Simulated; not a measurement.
# O6Ti2B2, a composed functional: a self-consistent calculation at fixed positions

Program: an electronic-structure code (development build), plane waves with its own PAW datasets. The cell is strained, with displaced atoms. It was generated, and needn't be a real material.

## Input

Lengths are in Å, energies in eV and positions fractional. Keys for the starting density, mixing and convergence are left out.

```yaml
crystal:
  lattice:
    - [2.334662, 4.103506, 0.004371]
    - [-2.377043, 4.127975, -0.021163]
    - [0.041359, -2.754164, 5.042328]
  atoms:
    - { symbol: O, position: [0.94554, 0.258028, 0.751332] }
    - { symbol: O, position: [0.547039, 0.949721, 0.748696] }
    - { symbol: O, position: [0.24992, 0.550722, 0.747993] }
    - { symbol: O, position: [0.051072, 0.749943, 0.259159] }
    - { symbol: O, position: [0.460999, 0.035263, 0.254584] }
    - { symbol: O, position: [0.74869, 0.448462, 0.247833] }
    - { symbol: Ti, position: [0.997711, 0.000534, 0.006201] }
    - { symbol: Ti, position: [0.499344, 0.501592, 0.503896] }
    - { symbol: B, position: [0.26313, 0.252654, 0.758451] }
    - { symbol: B, position: [0.75289, 0.749544, 0.254583] }
kpoints:
  mp_grid: { grid: [5, 5, 4], shift: [0.0, 0.5, 0.5] }
magnetization:
  spin_polarized: false
scf:
  occupations: { method: fermi_dirac }
  lower_state_search: "off"
hamiltonian:
  pseudopotentials: { kind: paw }
  xc: { exchange: rpw86, correlation: lda }
basis:
  ecutwfc: 420
```

## Result

- Free energy: -8911.0752 eV per cell, -891.1075 eV per atom (its zero depends on the PAW datasets)
- Energy extrapolated to zero smearing: -8910.9000 eV per cell
- Valence electrons: 66
- k-points at the start of the run: 50
- Spin: not polarised

Electrons near each atom are the smooth valence density's integral over a sphere (radii in Å: O 0.95, Ti 1.40, B 1.15). The spheres may overlap, only waves up to 11 Å⁻¹ are summed, and the values aren't ionic charges.

| Atom | Electrons |
|---|---|
| O 1 | 5.86 |
| O 2 | 5.94 |
| O 3 | 5.91 |
| O 4 | 5.92 |
| O 5 | 5.95 |
| O 6 | 5.91 |
| Ti 7 | 11.10 |
| Ti 8 | 11.18 |
| B 9 | 4.76 |
| B 10 | 5.08 |

Long-wave Fourier components of the smooth valence density, as its integral over the cell times exp(-iG·r), in electrons:

| h k l | d, Å | Re | Im |
|---|---|---|---|
| 0 0 1 | 5.037 | -0.43 | -0.14 |
| 1 1 -1 | 3.975 | 0.16 | 0.01 |
| 0 1 0 | 3.952 | -0.13 | 0.51 |
| 1 0 0 | 3.938 | -0.31 | 0.46 |
| 0 1 -1 | 3.626 | 9.05 | 0.35 |
| 1 1 0 | 3.608 | 9.62 | -0.05 |
| 1 0 -1 | 3.573 | 9.22 | 0.87 |
| 1 1 -2 | 2.788 | 19.4 | 1.24 |
| 1 0 1 | 2.779 | 19.1 | -0.19 |
| 0 1 1 | 2.765 | 19.0 | -1.25 |
| 0 0 2 | 2.518 | -13.2 | -0.18 |
| 0 1 -2 | 2.447 | 0.38 | -0.47 |
| 1 1 1 | 2.431 | 0.03 | -0.47 |
| 1 0 -2 | 2.418 | 0.02 | -0.36 |

This state isn't known to be the ground state.
